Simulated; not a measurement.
# Ga2Se4, r2SCAN: a self-consistent calculation at fixed positions

Program: an electronic-structure code (development build), plane waves with its own PAW datasets. The cell is a crystal's, with a point defect. It was generated, and needn't be a real material.

## Input

Lengths are in Å, energies in eV and positions fractional. Keys for the starting density, mixing and convergence are left out.

```yaml
crystal:
  lattice:
    - [3.446948, 2.080791, 4.823922]
    - [3.429038, -2.078284, 0.009216]
    - [3.435452, 2.115457, -4.835645]
  atoms:
    - { symbol: Ga, position: [0.028782, 0.022723, 0.963594] }
    - { symbol: Se, position: [0.481266, 0.011564, 0.472087] }
    - { symbol: Se, position: [0.505135, 0.66434, 0.170632] }
    - { symbol: Se, position: [0.975776, 0.633008, 0.686066] }
    - { symbol: Se, position: [0.000902, 0.391026, 0.308966] }
    - { symbol: Ga, position: [0.499354, 0.351573, 0.756197] }
kpoints:
  mp_grid: { grid: [3, 5, 3], shift: [0.5, 0.0, 0.5] }
magnetization:
  spin_polarized: false
scf:
  occupations: { method: fermi_dirac }
  lower_state_search: "off"
hamiltonian:
  pseudopotentials: { kind: paw }
  xc: r2scan
total_charge: 1
basis:
  ecutwfc: 500
```

## Result

- Free energy: -29500.8538 eV per cell, -4916.8090 eV per atom (its zero depends on the PAW datasets)
- Energy extrapolated to zero smearing: -29500.8033 eV per cell
- Valence electrons: 89
- k-points at the start of the run: 23
- Spin: not polarised

Electrons near each atom are the smooth valence density's integral over a sphere (radii in Å: Ga 1.40, Se 1.40). The spheres may overlap, only waves up to 11 Å⁻¹ are summed, and the values aren't ionic charges.

| Atom | Electrons |
|---|---|
| Ga 1 | 11.66 |
| Se 2 | 14.80 |
| Se 3 | 14.72 |
| Se 4 | 14.82 |
| Se 5 | 14.64 |
| Ga 6 | 11.60 |

Long-wave Fourier components of the smooth valence density, as its integral over the cell times exp(-iG·r), in electrons:

| h k l | d, Å | Re | Im |
|---|---|---|---|
| 0 0 1 | 5.764 | -6.18 | -1.04 |
| 1 0 0 | 5.735 | -0.19 | -1.24 |
| 1 0 -1 | 4.830 | 7.98 | -6.30 |
| 1 1 0 | 3.707 | -9.82 | -6.26 |
| 0 1 1 | 3.694 | 2.83 | 4.36 |
| 1 0 1 | 3.578 | 4.79 | 3.82 |
| 0 1 0 | 3.559 | -7.62 | 1.51 |
| 1 1 1 | 3.435 | 0.33 | -2.43 |
| 1 0 -2 | 2.942 | -5.32 | -12.0 |
| 2 0 -1 | 2.930 | -1.90 | -6.15 |
| 0 0 2 | 2.882 | -11.8 | -1.20 |
| 1 1 -1 | 2.875 | 53.9 | -11.1 |
| 2 0 0 | 2.868 | 58.3 | 1.73 |
| 1 -1 -1 | 2.856 | -2.04 | 0.32 |

This state isn't known to be the ground state.
